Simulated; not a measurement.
# Sr4Si4N8, r2SCAN: a self-consistent calculation at fixed positions

Program: an electronic-structure code (development build), plane waves with its own PAW datasets. The cell is a known structure type with other elements put in, at an estimated volume, with no exact symmetry. It was generated, and needn't be a real material.

## Input

Lengths are in Å, energies in eV and positions fractional. Keys for the starting density, mixing and convergence are left out.

```yaml
crystal:
  lattice:
    - [5.93560111, -0.02594204, 0.01109527]
    - [-0.03161916, 7.2367216, -0.01176032]
    - [-2.16771763, 0.00137444, 5.00400025]
  atoms:
    - { symbol: Sr, position: [0.353907, 0.560278, 0.165252] }
    - { symbol: Sr, position: [0.62802, 0.107019, 0.299205] }
    - { symbol: Sr, position: [0.638311, 0.402205, 0.810577] }
    - { symbol: Sr, position: [0.316283, 0.93621, 0.648922] }
    - { symbol: Si, position: [0.097793, 0.120402, 0.015294] }
    - { symbol: Si, position: [0.932002, 0.64352, 0.479465] }
    - { symbol: Si, position: [0.922584, 0.838918, 0.951342] }
    - { symbol: Si, position: [0.098361, 0.359058, 0.548321] }
    - { symbol: "N", position: [0.24978, 0.602174, 0.573652] }
    - { symbol: "N", position: [0.751989, 0.074538, 0.923307] }
    - { symbol: "N", position: [0.790935, 0.403634, 0.381888] }
    - { symbol: "N", position: [0.212897, 0.902982, 0.108816] }
    - { symbol: "N", position: [0.231191, 0.232647, 0.364661] }
    - { symbol: "N", position: [0.826372, 0.733709, 0.120921] }
    - { symbol: "N", position: [0.793295, 0.791387, 0.617198] }
    - { symbol: "N", position: [0.260454, 0.262983, 0.894721] }
kpoints:
  mp_grid: { grid: [4, 3, 4], shift: [0.0, 0.0, 0.0] }
magnetization:
  spin_polarized: false
scf:
  occupations: { method: fermi_dirac, width: 0.0635 }
  lower_state_search: "off"
hamiltonian:
  pseudopotentials: { kind: paw }
  xc: r2scan
basis:
  ecutwfc: 500
```

## Result

- Free energy: -19871.4839 eV per cell, -1241.9677 eV per atom (its zero depends on the PAW datasets)
- Energy extrapolated to zero smearing: -19871.4839 eV per cell
- Valence electrons: 96
- k-points at the start of the run: 26
- Spin: not polarised

Electrons near each atom are the smooth valence density's integral over a sphere (radii in Å: Sr 1.40, Si 1.40, N 1.02). The spheres may overlap, only waves up to 11 Å⁻¹ are summed, and the values aren't ionic charges.

| Atom | Electrons |
|---|---|
| Sr 1 | 8.11 |
| Sr 2 | 8.22 |
| Sr 3 | 8.13 |
| Sr 4 | 8.14 |
| Si 5 | 5.32 |
| Si 6 | 5.22 |
| Si 7 | 6.83 |
| Si 8 | 5.22 |
| N 9 | 5.05 |
| N 10 | 4.96 |
| N 11 | 5.12 |
| N 12 | 5.28 |
| N 13 | 5.06 |
| N 14 | 5.27 |
| N 15 | 5.16 |
| N 16 | 5.13 |

Long-wave Fourier components of the smooth valence density, as the integral over the cell of the density times exp(-iG·r), in electrons:

| h k l | d, Å | Re | Im |
|---|---|---|---|
| 0 1 0 | 7.237 | 1.05 | -2.54 |
| 1 0 0 | 5.451 | -2.99 | -3.01 |
| 0 0 1 | 5.008 | 0.59 | -2.31 |
| 1 0 -1 | 4.739 | -0.23 | 2.27 |
| 1 -1 0 | 4.373 | 1.50 | -6.44 |
| 1 1 0 | 4.335 | 0.98 | 6.06 |
| 0 1 -1 | 4.124 | 5.96 | -2.08 |
| 0 1 1 | 4.112 | 3.75 | 0.09 |
| 1 -1 -1 | 3.974 | 5.83 | -2.44 |
| 1 1 -1 | 3.955 | 3.64 | 2.99 |
| 0 2 0 | 3.618 | 0.74 | 1.23 |
| 1 0 1 | 3.123 | -0.77 | 0.85 |
| 1 -2 0 | 3.027 | -6.63 | -4.59 |
| 1 2 0 | 3.002 | -9.10 | 0.49 |

This state isn't known to be the ground state.
